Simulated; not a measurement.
# B2P2, PBE: a self-consistent calculation at fixed positions

Program: an electronic-structure code (development build), plane waves with its own PAW datasets. The cell is strained, with displaced atoms. It was generated, and needn't be a real material.

## Input

Lengths are in Å, energies in eV and positions fractional. Keys for the starting density, mixing and convergence are left out.

```yaml
crystal:
  lattice:
    - [-2.340813, -0.012724, 2.329579]
    - [2.3233, 0.009615, 2.312066]
    - [0.022339, 4.664335, -0.003109]
  atoms:
    - { symbol: B, position: [0.000321, 0.975495, 0.999318] }
    - { symbol: B, position: [0.511863, 0.497323, 0.497205] }
    - { symbol: P, position: [0.989972, 0.50733, 0.250065] }
    - { symbol: P, position: [0.512349, 6.8e-05, 0.744395] }
kpoints:
  mp_grid: { grid: [5, 6, 4], shift: [0.0, 0.0, 0.5] }
magnetization:
  spin_polarized: false
scf:
  occupations: { method: fermi_dirac }
  lower_state_search: "off"
hamiltonian:
  pseudopotentials: { kind: paw }
  xc: pbe
basis:
  ecutwfc: 420
```

## Result

- Free energy: -1824.6259 eV per cell, -456.1565 eV per atom (its zero depends on the PAW datasets)
- Energy extrapolated to zero smearing: -1824.6258 eV per cell
- Valence electrons: 16
- k-points at the start of the run: 60
- Spin: not polarised

Electrons near each atom are the smooth valence density's integral over a sphere (radii in Å: B 1.15, P 1.39). The spheres may overlap, only waves up to 11 Å⁻¹ are summed, and the values aren't ionic charges.

| Atom | Electrons |
|---|---|
| B 1 | 3.08 |
| B 2 | 3.12 |
| P 3 | 5.04 |
| P 4 | 5.00 |

Long-wave Fourier components of the smooth valence density, as its integral over the cell times exp(-iG·r), in electrons:

| h k l | d, Å | Re | Im |
|---|---|---|---|
| 0 0 1 | 4.664 | -0.11 | -0.03 |
| 1 0 0 | 3.302 | 0.01 | 0.41 |
| 0 1 0 | 3.278 | -0.02 | 0.32 |
| 1 0 -1 | 2.705 | 2.52 | 2.64 |
| 0 1 1 | 2.689 | 2.41 | 2.93 |
| 1 0 1 | 2.686 | 2.44 | -2.77 |
| 0 1 -1 | 2.674 | 2.29 | -2.51 |
| 0 0 2 | 2.332 | -0.01 | -0.03 |
| 1 -1 0 | 2.332 | -0.02 | -0.23 |
| 1 1 0 | 2.321 | -0.01 | 0.14 |
| 1 -1 -1 | 2.094 | 0.12 | -0.03 |
| 1 1 -1 | 2.079 | 0.04 | 0.15 |
| 1 -1 1 | 2.078 | -0.10 | -0.04 |
| 1 1 1 | 2.077 | -0.04 | 0.14 |

This state isn't known to be the ground state.
